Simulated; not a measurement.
# RhFeSe4, r2SCAN +U: a self-consistent calculation at fixed positions

Program: an electronic-structure code (development build), plane waves with its own PAW datasets. The cell is a crystal's, with a point defect. It was generated, and needn't be a real material.

## Input

Lengths are in Å, energies in eV and positions fractional. Keys for the starting density, mixing and convergence are left out.

```yaml
crystal:
  lattice:
    - [5.44745, 3.100943, 0.08011]
    - [-1.880003, 3.212117, 0.166192]
    - [-0.0596, 0.231323, 4.902227]
  atoms:
    - { symbol: Rh, position: [0.973266, 0.983343, 0.007095] }
    - { symbol: Fe, position: [0.492335, 0.503896, 0.020914] }
    - { symbol: Se, position: [0.130258, 0.536023, 0.225291] }
    - { symbol: Se, position: [0.653095, 0.99681, 0.293226] }
    - { symbol: Se, position: [0.355391, 0.032048, 0.764277] }
    - { symbol: Se, position: [0.821893, 0.497622, 0.753544] }
kpoints:
  mp_grid: { grid: [3, 5, 4], shift: [0.0, 0.5, 0.0] }
magnetization:
  spin_polarized: false
scf:
  occupations: { method: fermi_dirac }
  lower_state_search: "off"
hamiltonian:
  pseudopotentials: { kind: paw }
  xc: r2scan
  hubbard:
    projectors: all-electron-ortho-atomic
    sites: [{ species: Fe, l: d, u_eff: 5.39 }]
total_charge: 2
basis:
  ecutwfc: 500
```

## Result

- Free energy: -32832.6385 eV per cell, -5472.1064 eV per atom (its zero depends on the PAW datasets)
- Energy extrapolated to zero smearing: -32832.5654 eV per cell
- Valence electrons: 95
- k-points at the start of the run: 31
- Spin: not polarised

Electrons near each atom are the smooth valence density's integral over a sphere (radii in Å: Rh 1.40, Fe 1.40, Se 1.40). The spheres may overlap, only waves up to 11 Å⁻¹ are summed, and the values aren't ionic charges.

| Atom | Electrons |
|---|---|
| Rh 1 | 16.46 |
| Fe 2 | 15.58 |
| Se 3 | 14.99 |
| Se 4 | 14.77 |
| Se 5 | 14.74 |
| Se 6 | 14.86 |

Eigenvalues of the Hubbard occupation matrices (for one spin):

- Fe 2 3d: 0.21 0.22 0.96 0.97 0.97

Long-wave Fourier components of the smooth valence density, as its integral over the cell times exp(-iG·r), in electrons:

| h k l | d, Å | Re | Im |
|---|---|---|---|
| 1 0 0 | 6.266 | -0.73 | 4.70 |
| 0 0 1 | 4.886 | 27.7 | -1.78 |
| 1 0 1 | 3.904 | 1.88 | -5.87 |
| 1 0 -1 | 3.804 | 2.72 | -0.63 |
| 0 1 0 | 3.710 | -0.32 | 1.99 |
| 1 -1 0 | 3.212 | -2.54 | -2.96 |
| 1 1 0 | 3.173 | -2.86 | 4.58 |
| 2 0 0 | 3.133 | 7.93 | 2.81 |
| 0 1 1 | 3.094 | 0.56 | 2.27 |
| 0 1 -1 | 2.832 | -9.32 | 0.79 |
| 1 1 1 | 2.780 | 53.1 | -1.73 |
| 1 -1 -1 | 2.768 | -11.9 | -3.90 |
| 2 0 1 | 2.670 | -16.1 | -0.22 |
| 1 -1 1 | 2.606 | 49.8 | 1.71 |

This state isn't known to be the ground state.
